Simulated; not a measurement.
# In2Co3S2, a composed functional: a self-consistent calculation at fixed positions

Program: an electronic-structure code (development build), plane waves with its own PAW datasets. The cell is strained, with displaced atoms. It was generated, and needn't be a real material.

## Input

Lengths are in Å, energies in eV and positions fractional. Keys for the starting density, mixing and convergence are left out.

```yaml
crystal:
  lattice:
    - [-0.006457, -3.013058, 4.347152]
    - [2.518732, -1.589318, -4.342424]
    - [2.88886, 1.614026, 4.351498]
  atoms:
    - { symbol: In, position: [0.919463, 0.015422, 0.061407] }
    - { symbol: Co, position: [0.031003, 0.464552, 0.518215] }
    - { symbol: Co, position: [0.497953, 0.01415, 0.538723] }
    - { symbol: Co, position: [0.0225, 0.088238, 0.541991] }
    - { symbol: S, position: [0.695461, 0.260468, 0.857172] }
    - { symbol: S, position: [0.301665, 0.703738, 0.134163] }
    - { symbol: In, position: [0.447726, 0.494505, 0.537252] }
kpoints:
  mp_grid: { grid: [4, 4, 4], shift: [0.0, 0.0, 0.0] }
magnetization:
  spin_polarized: false
scf:
  occupations: { method: tetrahedron }
  lower_state_search: "off"
hamiltonian:
  pseudopotentials: { kind: paw }
  xc: { exchange: { rpw86: 0.7, slater: 0.3 }, correlation: vwn5 }
basis:
  ecutwfc: 420
```

## Result

- Free energy: -28521.7696 eV per cell, -4074.5385 eV per atom (its zero depends on the PAW datasets)
- Valence electrons: 89
- k-points at the start of the run: 36
- Spin: not polarised

Electrons near each atom are the smooth valence density's integral over a sphere (radii in Å: In 1.40, Co 1.39, S 1.32). The spheres may overlap, only waves up to 11 Å⁻¹ are summed, and the values aren't ionic charges.

| Atom | Electrons |
|---|---|
| In 1 | 11.58 |
| Co 2 | 17.61 |
| Co 3 | 17.32 |
| Co 4 | 17.73 |
| S 5 | 6.02 |
| S 6 | 5.41 |
| In 7 | 11.99 |

Long-wave Fourier components of the smooth valence density, as its integral over the cell times exp(-iG·r), in electrons:

| h k l | d, Å | Re | Im |
|---|---|---|---|
| 0 0 1 | 4.516 | -38.4 | 7.82 |
| 1 -1 1 | 4.347 | 10.9 | -10.0 |
| 1 0 0 | 4.330 | 10.8 | -3.60 |
| 0 1 0 | 4.290 | 11.2 | -13.6 |
| 0 1 -1 | 3.792 | -2.92 | 11.0 |
| 1 -1 0 | 3.784 | -4.06 | 18.3 |
| 1 0 1 | 3.773 | -1.29 | 8.23 |
| 1 -1 2 | 2.731 | 7.64 | 8.02 |
| 1 0 -1 | 2.726 | 0.09 | 11.5 |
| 0 1 1 | 2.700 | 7.95 | 9.96 |
| 2 -1 1 | 2.645 | 0.54 | 0.30 |
| 1 -2 1 | 2.632 | 11.3 | 1.30 |
| 1 1 0 | 2.622 | 1.80 | -1.46 |
| 0 1 -2 | 2.339 | 7.57 | -0.21 |

This state isn't known to be the ground state.
